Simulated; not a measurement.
# AuNi2F6, r2SCAN: a self-consistent calculation at fixed positions

Program: an electronic-structure code (development build), plane waves with its own PAW datasets. The cell is a known structure type with other elements put in, at an estimated volume. It was generated, and needn't be a real material.

## Input

Lengths are in Å, energies in eV and positions fractional. Keys for the starting density, mixing and convergence are left out.

```yaml
crystal:
  lattice:
    - [3.130009, 5.421331, 0.0]
    - [-3.130009, 5.421331, 0.0]
    - [0.0, 0.0, 4.870637]
  atoms:
    - { symbol: Au, position: [0.0, 0.0, 0.0] }
    - { symbol: Ni, position: [0.6667, 0.6666, 0.703] }
    - { symbol: Ni, position: [0.3333, 0.3334, 0.297] }
    - { symbol: F, position: [0.3126, 0.8437, 0.2324] }
    - { symbol: F, position: [0.8437, 0.3126, 0.2324] }
    - { symbol: F, position: [0.8437, 0.8437, 0.2324] }
    - { symbol: F, position: [0.1563, 0.1563, 0.7676] }
    - { symbol: F, position: [0.1563, 0.6874, 0.7676] }
    - { symbol: F, position: [0.6874, 0.1563, 0.7676] }
kpoints:
  mp_grid: { grid: [4, 4, 4], shift: [0.0, 0.0, 0.5] }
magnetization:
  spin_polarized: false
scf:
  occupations: { method: gaussian, width: 0.1507 }
  lower_state_search: "off"
hamiltonian:
  pseudopotentials: { kind: paw }
  xc: r2scan
basis:
  ecutwfc: 500
```

## Result

- Free energy: -29697.6835 eV per cell, -3299.7426 eV per atom (its zero depends on the PAW datasets)
- Energy extrapolated to zero smearing: -29697.5560 eV per cell
- Valence electrons: 97
- k-points at the start of the run: 20
- Spin: not polarised

Electrons near each atom are the smooth valence density's integral over a sphere (radii in Å: Au 1.40, Ni 1.38, F 0.96). The spheres may overlap, only waves up to 11 Å⁻¹ are summed, and the values aren't ionic charges.

| Atom | Electrons |
|---|---|
| Au 1 | 17.92 |
| Ni 2 | 16.50 |
| Ni 3 | 16.50 |
| F 4 | 6.64 |
| F 5 | 6.64 |
| F 6 | 6.64 |
| F 7 | 6.64 |
| F 8 | 6.64 |
| F 9 | 6.64 |

Long-wave Fourier components of the smooth valence density, as its integral over the cell times exp(-iG·r), in electrons:

| h k l | d, Å | Re | Im |
|---|---|---|---|
| 0 1 0 | 5.421 | 9.31 | 0.00 |
| 1 0 0 | 5.421 | 9.33 | 0.00 |
| 1 1 0 | 5.421 | 9.33 | 0.00 |
| 0 0 1 | 4.871 | 10.3 | 0.00 |
| 0 1 1 | 3.623 | 2.96 | 0.00 |
| 0 1 -1 | 3.623 | 33.5 | 0.00 |
| 1 1 1 | 3.623 | 33.5 | 0.00 |
| 1 1 -1 | 3.623 | 2.94 | 0.00 |
| 1 0 1 | 3.623 | 2.94 | 0.00 |
| 1 0 -1 | 3.623 | 33.5 | 0.00 |
| 1 2 0 | 3.130 | 28.6 | 0.00 |
| 1 -1 0 | 3.130 | 28.6 | 0.00 |
| 2 1 0 | 3.130 | 28.6 | 0.00 |
| 0 2 0 | 2.711 | -17.7 | 0.00 |

This state isn't known to be the ground state.
